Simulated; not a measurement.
# Ga2P2, a composed functional: a self-consistent calculation at fixed positions

Program: an electronic-structure code (development build), plane waves with its own PAW datasets. The cell is strained, with displaced atoms. It was generated, and needn't be a real material.

## Input

Lengths are in Å, energies in eV and positions fractional. Keys for the starting density, mixing and convergence are left out.

```yaml
crystal:
  lattice:
    - [-2.61494, 5.34529, 2.641394]
    - [2.723976, -0.005467, 2.761363]
    - [2.718664, 2.724584, -0.000155]
  atoms:
    - { symbol: Ga, position: [0.996163, 0.001554, 0.005759] }
    - { symbol: Ga, position: [0.499182, 0.467415, 0.004433] }
    - { symbol: P, position: [0.115693, 0.359232, 0.247394] }
    - { symbol: P, position: [0.630857, 0.846595, 0.25345] }
kpoints:
  mp_grid: { grid: [3, 5, 6], shift: [0.5, 0.0, 0.5] }
magnetization:
  spin_polarized: false
scf:
  occupations: { method: fermi_dirac, width: 0.0218 }
  lower_state_search: "off"
hamiltonian:
  pseudopotentials: { kind: paw }
  xc: { exchange: { slater: 0.62, b88: 0.38 }, correlation: pbe }
basis:
  ecutwfc: 420
```

## Result

- Free energy: -8895.5792 eV per cell, -2223.8948 eV per atom (its zero depends on the PAW datasets)
- Energy extrapolated to zero smearing: -8895.5792 eV per cell
- Valence electrons: 36
- k-points at the start of the run: 45
- Spin: not polarised

Electrons near each atom are the smooth valence density's integral over a sphere (radii in Å: Ga 1.40, P 1.39). The spheres may overlap, only waves up to 11 Å⁻¹ are summed, and the values aren't ionic charges.

| Atom | Electrons |
|---|---|
| Ga 1 | 12.43 |
| Ga 2 | 12.29 |
| P 3 | 4.65 |
| P 4 | 4.67 |

Long-wave Fourier components of the smooth valence density, as its integral over the cell times exp(-iG·r), in electrons:

| h k l | d, Å | Re | Im |
|---|---|---|---|
| 1 0 0 | 6.125 | 0.25 | 0.49 |
| 0 1 0 | 3.321 | 0.08 | -1.92 |
| 1 0 1 | 3.288 | 0.21 | -0.09 |
| 0 1 1 | 3.283 | 0.18 | -2.03 |
| 1 -1 0 | 3.154 | 18.9 | 2.40 |
| 0 0 1 | 3.146 | 18.6 | -4.55 |
| 1 1 1 | 3.146 | 17.9 | 5.41 |
| 2 0 0 | 3.062 | 18.4 | -3.18 |
| 1 1 0 | 2.730 | 14.2 | 1.51 |
| 2 0 1 | 2.699 | 14.4 | -0.08 |
| 1 -1 -1 | 2.693 | 14.2 | -0.50 |
| 2 1 1 | 2.480 | 0.01 | -1.39 |
| 1 0 -1 | 2.478 | -0.05 | 0.27 |
| 2 -1 0 | 2.471 | -0.02 | 2.26 |

This state isn't known to be the ground state.
